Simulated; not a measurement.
# O8Cu2Cr4, PBE +U: a self-consistent calculation at fixed positions

Program: an electronic-structure code (development build), plane waves with its own PAW datasets. The cell matches entry 2310653 of the Crystallography Open Database, at 1.028 times its volume per atom.

## Input

Lengths are in Å, energies in eV and positions fractional. Keys for the starting density, mixing and convergence are left out.

```yaml
crystal:
  lattice:
    - [-3.04814029, 3.04814029, 3.92624693]
    - [3.04814029, -3.04814029, 3.92624693]
    - [3.04814029, 3.04814029, -3.92624693]
  atoms:
    - { symbol: O, position: [0.148, 0.4, 0.308] }
    - { symbol: O, position: [0.6, 0.908, 0.748] }
    - { symbol: O, position: [0.092, 0.84, 0.692] }
    - { symbol: O, position: [0.16, 0.852, 0.252] }
    - { symbol: O, position: [0.602, 0.41, 0.752] }
    - { symbol: O, position: [0.15, 0.398, 0.808] }
    - { symbol: O, position: [0.658, 0.85, 0.248] }
    - { symbol: O, position: [0.59, 0.342, 0.192] }
    - { symbol: Cu, position: [0.0, 0.0, 0.0], spin: 1.0 }
    - { symbol: Cu, position: [0.75, 0.25, 0.5], spin: -1.0 }
    - { symbol: Cr, position: [0.375, 0.65, 0.775], spin: 3.0 }
    - { symbol: Cr, position: [0.35, 0.125, 0.725], spin: -3.0 }
    - { symbol: Cr, position: [0.875, 0.6, 0.225], spin: 3.0 }
    - { symbol: Cr, position: [0.4, 0.625, 0.275], spin: -3.0 }
kpoints:
  mp_grid: { grid: [4, 4, 4], shift: [0.0, 0.0, 0.0] }
magnetization:
  spin_polarized: true
scf:
  occupations: { method: cold, width: 0.0646 }
hamiltonian:
  pseudopotentials: { kind: paw }
  xc: pbe
  hubbard:
    projectors: all-electron-ortho-atomic
    sites:
      - { species: Cr, l: d, u_eff: 1.44 }
      - { species: Cu, l: d, u_eff: 4.86 }
basis:
  ecutwfc: 420
```

## Result

- Free energy: -31296.8757 eV per cell, -2235.4911 eV per atom (its zero depends on the PAW datasets)
- Energy extrapolated to zero smearing: -31296.8757 eV per cell
- Valence electrons: 142
- k-points at the start of the run: 36 (the crystal's symmetry wasn't imposed)
- Spin: collinear
- Total spin moment of the cell: about 0.0 μB

Electrons near each atom are the smooth valence density's integral over a sphere (radii in Å: O 0.95, Cu 1.40, Cr 1.40). The spheres may overlap, only waves up to 11 Å⁻¹ are summed, and the values aren't ionic charges. The spin moments are the program's own, from other spheres that don't overlap.

| Atom | Electrons | Spin moment, μB |
|---|---|---|
| O 1 | 5.72 | 0.03 |
| O 2 | 5.71 | 0.07 |
| O 3 | 5.72 | 0.03 |
| O 4 | 5.71 | 0.07 |
| O 5 | 5.71 | -0.07 |
| O 6 | 5.72 | -0.03 |
| O 7 | 5.71 | -0.07 |
| O 8 | 5.72 | -0.03 |
| Cu 9 | 18.94 | 0.54 |
| Cu 10 | 18.94 | -0.54 |
| Cr 11 | 13.84 | 2.36 |
| Cr 12 | 13.84 | -2.36 |
| Cr 13 | 13.84 | 2.36 |
| Cr 14 | 13.84 | -2.36 |

Long-wave Fourier components of the smooth valence density, as its integral over the cell times exp(-iG·r), in electrons:

| h k l | d, Å | Re | Im |
|---|---|---|---|
| 0 1 0 | 4.815 | -1.75 | 1.74 |
| 0 1 -1 | 4.815 | -1.74 | -1.75 |
| 1 0 0 | 4.815 | -1.74 | -1.75 |
| 1 0 -1 | 4.815 | -1.75 | 1.74 |
| 1 -1 1 | 3.048 | 28.4 | 0.00 |
| 1 -1 -1 | 3.048 | 28.4 | 0.00 |
| 0 2 -1 | 2.903 | 28.0 | -0.40 |
| 1 1 0 | 2.903 | 28.0 | 0.39 |
| 1 1 -2 | 2.903 | 28.0 | 0.39 |
| 2 0 -1 | 2.903 | 28.0 | -0.40 |
| 0 1 1 | 2.575 | 20.0 | 25.6 |
| 0 1 -2 | 2.575 | 25.6 | -20.0 |
| 1 0 1 | 2.575 | 25.6 | -20.0 |
| 1 0 -2 | 2.575 | 20.0 | 25.6 |

This state isn't known to be the ground state.
